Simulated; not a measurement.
# Ir2Ge2Ca, a composed functional: a self-consistent calculation at fixed positions

Program: an electronic-structure code (development build), plane waves with its own PAW datasets. The cell is a known structure type with other elements put in, at an estimated volume. It was generated, and needn't be a real material.

## Input

Lengths are in Å, energies in eV and positions fractional. Keys for the starting density, mixing and convergence are left out.

```yaml
crystal:
  lattice:
    - [0.0, 4.12164948, 0.0]
    - [4.12164948, 0.0, 0.0]
    - [2.06082474, 2.06082474, -5.2020349]
  atoms:
    - { symbol: Ir, position: [0.75, 0.25, 0.5] }
    - { symbol: Ir, position: [0.25, 0.75, 0.5] }
    - { symbol: Ge, position: [0.389, 0.389, 0.222] }
    - { symbol: Ge, position: [0.611, 0.611, 0.778] }
    - { symbol: Ca, position: [0.0, 0.0, 0.0] }
kpoints:
  mp_grid: { grid: [5, 5, 4], shift: [0.0, 0.0, 0.5] }
magnetization:
  spin_polarized: false
scf:
  occupations: { method: gaussian, width: 0.2868 }
  lower_state_search: "off"
hamiltonian:
  pseudopotentials: { kind: paw }
  xc:
    exchange: { pbe: { weight: 1.0, kappa: 0.579, mu: 0.1796 } }
    correlation: pbe
basis:
  ecutwfc: 420
```

## Result

- Free energy: -34086.1603 eV per cell, -6817.2321 eV per atom (its zero depends on the PAW datasets)
- Energy extrapolated to zero smearing: -34086.1179 eV per cell
- Valence electrons: 72
- k-points at the start of the run: 30
- Spin: not polarised

Electrons near each atom are the smooth valence density's integral over a sphere (radii in Å: Ir 1.40, Ge 1.40, Ca 1.40). The spheres may overlap, only waves up to 11 Å⁻¹ are summed, and the values aren't ionic charges.

| Atom | Electrons |
|---|---|
| Ir 1 | 16.08 |
| Ir 2 | 16.08 |
| Ge 3 | 13.46 |
| Ge 4 | 13.46 |
| Ca 5 | 8.59 |

Long-wave Fourier components of the smooth valence density, as its integral over the cell times exp(-iG·r), in electrons:

| h k l | d, Å | Re | Im |
|---|---|---|---|
| 0 0 1 | 5.202 | -16.1 | 0.00 |
| 0 1 0 | 3.832 | -9.98 | 0.00 |
| 0 1 1 | 3.832 | -9.98 | 0.00 |
| 1 0 0 | 3.832 | -9.98 | 0.00 |
| 1 0 1 | 3.832 | -9.98 | 0.00 |
| 1 1 1 | 2.914 | 5.17 | 0.00 |
| 1 -1 0 | 2.914 | 5.17 | 0.00 |
| 0 1 2 | 2.654 | 13.9 | 0.00 |
| 0 1 -1 | 2.654 | 13.9 | 0.00 |
| 1 0 2 | 2.654 | 13.9 | 0.00 |
| 1 0 -1 | 2.654 | 13.9 | 0.00 |
| 0 0 2 | 2.601 | 5.02 | 0.00 |
| 1 1 0 | 2.543 | 24.3 | 0.00 |
| 1 1 2 | 2.543 | 24.3 | 0.00 |

This state isn't known to be the ground state.
